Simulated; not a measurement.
# F8Na2Pd2, a composed functional: a self-consistent calculation at fixed positions

Program: an electronic-structure code (development build), plane waves with its own PAW datasets. The cell is a known structure type with other elements put in, then strained and with its atoms displaced. It was generated, and needn't be a real material.

## Input

Lengths are in Å, energies in eV and positions fractional. Keys for the starting density, mixing and convergence are left out.

```yaml
crystal:
  lattice:
    - [0.006531, 5.533178, -0.005883]
    - [5.524291, 0.006531, 0.001666]
    - [2.763861, 2.775326, -5.148978]
  atoms:
    - { symbol: F, position: [0.806069, 0.321837, 0.733972] }
    - { symbol: F, position: [0.318337, 0.481, 0.70749] }
    - { symbol: F, position: [0.445344, 0.954054, 0.735667] }
    - { symbol: F, position: [0.945557, 0.792033, 0.720737] }
    - { symbol: F, position: [0.688723, 0.544103, 0.277427] }
    - { symbol: F, position: [0.183895, 0.686929, 0.287646] }
    - { symbol: F, position: [0.049823, 0.205538, 0.254716] }
    - { symbol: F, position: [0.549041, 0.052477, 0.267313] }
    - { symbol: Na, position: [0.258543, 0.262789, 0.488548] }
    - { symbol: Na, position: [0.758795, 0.762074, 0.487003] }
    - { symbol: Pd, position: [0.486059, 0.007314, 0.00416] }
    - { symbol: Pd, position: [0.005774, 0.485027, 0.018547] }
kpoints:
  mp_grid: { grid: [4, 4, 4], shift: [0.0, 0.5, 0.5] }
magnetization:
  spin_polarized: false
scf:
  occupations: { method: gaussian, width: 0.1235 }
  lower_state_search: "off"
hamiltonian:
  pseudopotentials: { kind: paw }
  xc: { exchange: pbe, correlation: none }
basis:
  ecutwfc: 420
```

## Result

- Free energy: -23161.4877 eV per cell, -1930.1240 eV per atom (its zero depends on the PAW datasets)
- Energy extrapolated to zero smearing: -23161.4478 eV per cell
- Valence electrons: 110
- k-points at the start of the run: 32
- Spin: not polarised

Electrons near each atom are the smooth valence density's integral over a sphere (radii in Å: F 0.96, Na 1.40, Pd 1.40). The spheres may overlap, only waves up to 11 Å⁻¹ are summed, and the values aren't ionic charges.

| Atom | Electrons |
|---|---|
| F 1 | 6.64 |
| F 2 | 6.63 |
| F 3 | 6.64 |
| F 4 | 6.62 |
| F 5 | 6.66 |
| F 6 | 6.66 |
| F 7 | 6.77 |
| F 8 | 6.65 |
| Na 9 | 8.39 |
| Na 10 | 8.46 |
| Pd 11 | 17.25 |
| Pd 12 | 17.54 |

Long-wave Fourier components of the smooth valence density, as its integral over the cell times exp(-iG·r), in electrons:

| h k l | d, Å | Re | Im |
|---|---|---|---|
| 0 0 1 | 5.147 | 6.51 | -3.30 |
| 1 0 1 | 4.878 | -0.10 | -2.74 |
| 1 0 0 | 4.869 | -0.27 | -1.55 |
| 0 1 0 | 4.869 | -2.15 | -1.05 |
| 0 1 1 | 4.866 | -0.03 | -3.00 |
| 1 1 1 | 3.914 | -20.9 | -1.34 |
| 1 -1 0 | 3.905 | -22.5 | -0.50 |
| 1 1 2 | 3.117 | -33.7 | 3.46 |
| 1 1 0 | 3.114 | -36.4 | 0.48 |
| 1 -1 1 | 3.114 | -34.7 | -0.01 |
| 1 -1 -1 | 3.108 | -36.6 | -0.03 |
| 1 0 2 | 2.919 | -1.13 | -4.95 |
| 0 1 -1 | 2.916 | 3.71 | -3.69 |
| 0 1 2 | 2.914 | -0.53 | 0.66 |

This state isn't known to be the ground state.
